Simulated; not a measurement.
# Ho4Pb2V4, r2SCAN: a self-consistent calculation at fixed positions

Program: an electronic-structure code (development build), plane waves with its own PAW datasets. The cell is a known structure type with other elements put in, at an estimated volume. It was generated, and needn't be a real material.

## Input

Lengths are in Å, energies in eV and positions fractional. Keys for the starting density, mixing and convergence are left out.

```yaml
crystal:
  lattice:
    - [7.68257395, 0.0, 0.0]
    - [0.0, 7.68257395, 0.0]
    - [0.0, 0.0, 3.60910324]
  atoms:
    - { symbol: Ho, position: [0.1727, 0.6727, 0.5] }
    - { symbol: Ho, position: [0.3273, 0.1727, 0.5] }
    - { symbol: Ho, position: [0.8273, 0.3273, 0.5] }
    - { symbol: Ho, position: [0.6727, 0.8273, 0.5] }
    - { symbol: Pb, position: [0.0, 0.0, 0.0] }
    - { symbol: Pb, position: [0.5, 0.5, 0.0] }
    - { symbol: V, position: [0.3749, 0.8749, 0.0] }
    - { symbol: V, position: [0.1251, 0.3749, 0.0] }
    - { symbol: V, position: [0.6251, 0.1251, 0.0] }
    - { symbol: V, position: [0.8749, 0.6251, 0.0] }
kpoints:
  mp_grid: { grid: [3, 3, 5], shift: [0.5, 0.5, 0.5] }
magnetization:
  spin_polarized: false
scf:
  occupations: { method: fermi_dirac }
  lower_state_search: standard
hamiltonian:
  pseudopotentials: { kind: paw }
  xc: r2scan
basis:
  ecutwfc: 500
```

## Result

- Free energy: -80818.6384 eV per cell, -8081.8638 eV per atom (its zero depends on the PAW datasets)
- Energy extrapolated to zero smearing: -80817.8927 eV per cell
- Valence electrons: 164
- k-points at the start of the run: 9
- Spin: not polarised

Electrons near each atom are the smooth valence density's integral over a sphere (radii in Å: Ho 1.40, Pb 1.40, V 1.40). The spheres may overlap, only waves up to 11 Å⁻¹ are summed, and the values aren't ionic charges.

| Atom | Electrons |
|---|---|
| Ho 1 | 19.11 |
| Ho 2 | 19.11 |
| Ho 3 | 19.11 |
| Ho 4 | 19.11 |
| Pb 5 | 12.18 |
| Pb 6 | 12.18 |
| V 7 | 12.08 |
| V 8 | 12.08 |
| V 9 | 12.08 |
| V 10 | 12.08 |

Long-wave Fourier components of the smooth valence density, as its integral over the cell times exp(-iG·r), in electrons:

| h k l | d, Å | Re | Im |
|---|---|---|---|
| 1 1 0 | 5.432 | -15.5 | 0.00 |
| 1 -1 0 | 5.432 | -15.5 | 0.00 |
| 0 2 0 | 3.841 | -16.5 | 0.00 |
| 2 0 0 | 3.841 | -16.5 | 0.00 |
| 0 0 1 | 3.609 | -5.39 | 0.00 |
| 1 2 0 | 3.436 | -17.3 | 0.00 |
| 1 -2 0 | 3.436 | 17.3 | 0.00 |
| 2 1 0 | 3.436 | 17.3 | 0.00 |
| 2 -1 0 | 3.436 | -17.3 | 0.00 |
| 1 1 1 | 3.006 | 10.3 | 0.00 |
| 1 1 -1 | 3.006 | 10.3 | 0.00 |
| 1 -1 1 | 3.006 | 10.3 | 0.00 |
| 1 -1 -1 | 3.006 | 10.3 | 0.00 |
| 2 2 0 | 2.716 | 29.6 | 0.00 |

This state isn't known to be the ground state.
